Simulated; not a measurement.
# NiMnAl, PBE with spin-orbit coupling: a self-consistent calculation at fixed positions

Program: an electronic-structure code (development build), plane waves with its own PAW datasets. The cell is a known structure type with other elements put in, at an estimated volume, with no exact symmetry. It was generated, and needn't be a real material.

## Input

Lengths are in Å, energies in eV and positions fractional. Keys for the starting density, mixing and convergence are left out.

```yaml
crystal:
  lattice:
    - [2.61393774, -0.02009943, 0.12544439]
    - [-1.35890835, 2.3215145, -0.09520156]
    - [0.0031404, -0.10293687, 6.55356182]
  atoms:
    - { symbol: Ni, position: [0.022352356, 0.024123676, 0.992886931], spin: 1.52, spin_axis: [-0.56904, 0.80408, -0.17219] }
    - { symbol: Mn, position: [0.357485813, 0.666193321, 0.317117943], spin: 3.42, spin_axis: [-0.37461, -0.7794, 0.5022] }
    - { symbol: Al, position: [0.690158429, 0.321398303, 0.665058345] }
kpoints:
  mp_grid: { grid: [8, 8, 3], shift: [0.0, 0.0, 0.0] }
magnetization:
  noncollinear: true
  spin_orbit: true
scf:
  occupations: { method: fermi_dirac, width: 0.051 }
hamiltonian:
  pseudopotentials: { kind: paw_fr }
  xc: pbe
basis:
  ecutwfc: 420
```

## Result

The moments were held by a constraint that the input above leaves out: spin_locking {"lock_directions": true}.

- Free energy: -10276.5699 eV per cell, -3425.5233 eV per atom (its zero depends on the PAW datasets)
- Energy extrapolated to zero smearing: -10276.5546 eV per cell
- Valence electrons: 36
- k-points at the start of the run: 192
- Spin: spinor wavefunctions
- Total spin moment of the cell: about (-0.8, -1.8, 1.1) μB

Electrons near each atom are the smooth valence density's integral over a sphere (radii in Å: Ni 1.38, Mn 1.40, Al 1.40). The spheres may overlap, only waves up to 11 Å⁻¹ are summed, and the values aren't ionic charges. The spin moments are the program's own, under a smooth weight round each atom that overlaps its neighbours', so an atom can show some of a neighbour's spin and they needn't add up to the total.

| Atom | Electrons | Spin moment (x, y, z), μB |
|---|---|---|
| Ni 1 | 17.71 | -0.01, -0.02, 0.01 |
| Mn 2 | 14.59 | -0.80, -1.66, 1.07 |
| Al 3 | 2.45 | 0.01, 0.02, -0.01 |

Long-wave Fourier components of the smooth valence density, as its integral over the cell times exp(-iG·r), in electrons:

| h k l | d, Å | Re | Im |
|---|---|---|---|
| 0 0 1 | 6.544 | 10.1 | -9.93 |
| 0 0 2 | 3.272 | 6.52 | 8.84 |
| 0 1 0 | 2.310 | 7.23 | 5.61 |
| 1 -1 0 | 2.304 | 8.55 | 8.06 |
| 1 0 0 | 2.246 | 6.13 | -8.13 |
| 1 -1 1 | 2.212 | 19.4 | 0.20 |
| 0 1 -1 | 2.198 | 6.31 | -8.88 |
| 0 0 3 | 2.181 | 18.7 | 3.93 |
| 0 1 1 | 2.159 | 18.9 | -0.35 |
| 1 0 1 | 2.143 | 7.42 | 6.10 |
| 1 -1 -1 | 2.136 | 5.45 | -6.10 |
| 1 0 -1 | 2.107 | 18.2 | -3.96 |
| 1 -1 2 | 1.935 | 6.85 | -5.52 |
| 0 1 -2 | 1.913 | 16.6 | -3.84 |
